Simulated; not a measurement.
# Gd2PtSi4Al6, r2SCAN: a self-consistent calculation at fixed positions

Program: an electronic-structure code (development build), plane waves with its own PAW datasets. The cell is strained, with displaced atoms. It was generated, and needn't be a real material.

## Input

Lengths are in Å, energies in eV and positions fractional. Keys for the starting density, mixing and convergence are left out.

```yaml
crystal:
  lattice:
    - [4.206152, 0.079905, -0.042982]
    - [-2.033876, 3.559692, -0.00233]
    - [-2.255724, 1.047477, 17.007989]
  atoms:
    - { symbol: Gd, position: [0.428003, 0.570209, 0.297922] }
    - { symbol: Gd, position: [0.557153, 0.42969, 0.700628] }
    - { symbol: Pt, position: [0.000494, 0.994722, 0.002305] }
    - { symbol: Si, position: [0.139117, 0.854409, 0.407557] }
    - { symbol: Si, position: [0.888221, 0.145427, 0.595332] }
    - { symbol: Si, position: [0.703085, 0.253473, 0.198819] }
    - { symbol: Si, position: [0.298635, 0.761233, 0.798288] }
    - { symbol: Al, position: [0.803094, 0.205213, 0.44543] }
    - { symbol: Al, position: [0.169459, 0.805931, 0.55283] }
    - { symbol: Al, position: [0.682516, 0.296802, 0.047314] }
    - { symbol: Al, position: [0.31959, 0.679024, 0.954439] }
    - { symbol: Al, position: [0.051162, 0.931252, 0.150654] }
    - { symbol: Al, position: [0.934976, 0.04458, 0.850562] }
kpoints:
  mp_grid: { grid: [5, 5, 1], shift: [0.0, 0.5, 0.5] }
magnetization:
  spin_polarized: false
scf:
  occupations: { method: gaussian, width: 0.0189 }
  lower_state_search: standard
hamiltonian:
  pseudopotentials: { kind: paw }
  xc: r2scan
basis:
  ecutwfc: 500
```

## Result

- Free energy: -37019.0625 eV per cell, -2847.6202 eV per atom (its zero depends on the PAW datasets)
- Energy extrapolated to zero smearing: -37019.0625 eV per cell
- Valence electrons: 88
- k-points at the start of the run: 13
- Spin: not polarised

Electrons near each atom are the smooth valence density's integral over a sphere (radii in Å: Gd 1.40, Pt 1.40, Si 1.40, Al 1.40). The spheres may overlap, only waves up to 11 Å⁻¹ are summed, and the values aren't ionic charges.

| Atom | Electrons |
|---|---|
| Gd 1 | 15.87 |
| Gd 2 | 15.89 |
| Pt 3 | 17.41 |
| Si 4 | 3.56 |
| Si 5 | 3.54 |
| Si 6 | 3.52 |
| Si 7 | 3.48 |
| Al 8 | 2.18 |
| Al 9 | 2.20 |
| Al 10 | 2.32 |
| Al 11 | 2.26 |
| Al 12 | 2.19 |
| Al 13 | 2.13 |

Long-wave Fourier components of the smooth valence density, as its integral over the cell times exp(-iG·r), in electrons:

| h k l | d, Å | Re | Im |
|---|---|---|---|
| 0 0 1 | 16.991 | 6.50 | -0.30 |
| 0 0 2 | 8.495 | -6.83 | -0.88 |
| 0 0 3 | 5.664 | 32.8 | -0.55 |
| 0 0 4 | 4.248 | 20.8 | -0.46 |
| 1 0 0 | 3.675 | -6.40 | -1.17 |
| 1 0 -1 | 3.665 | 23.4 | 0.94 |
| 0 1 0 | 3.592 | -5.34 | 0.45 |
| 1 -1 -1 | 3.565 | -5.46 | -1.27 |
| 0 1 1 | 3.556 | 24.7 | 0.48 |
| 1 -1 0 | 3.531 | 23.4 | 0.10 |
| 1 0 1 | 3.522 | 9.64 | 0.01 |
| 1 0 -2 | 3.498 | 22.7 | 1.01 |
| 0 1 -1 | 3.474 | 9.48 | 0.40 |
| 1 -1 -2 | 3.448 | 9.61 | 0.09 |

This state isn't known to be the ground state.
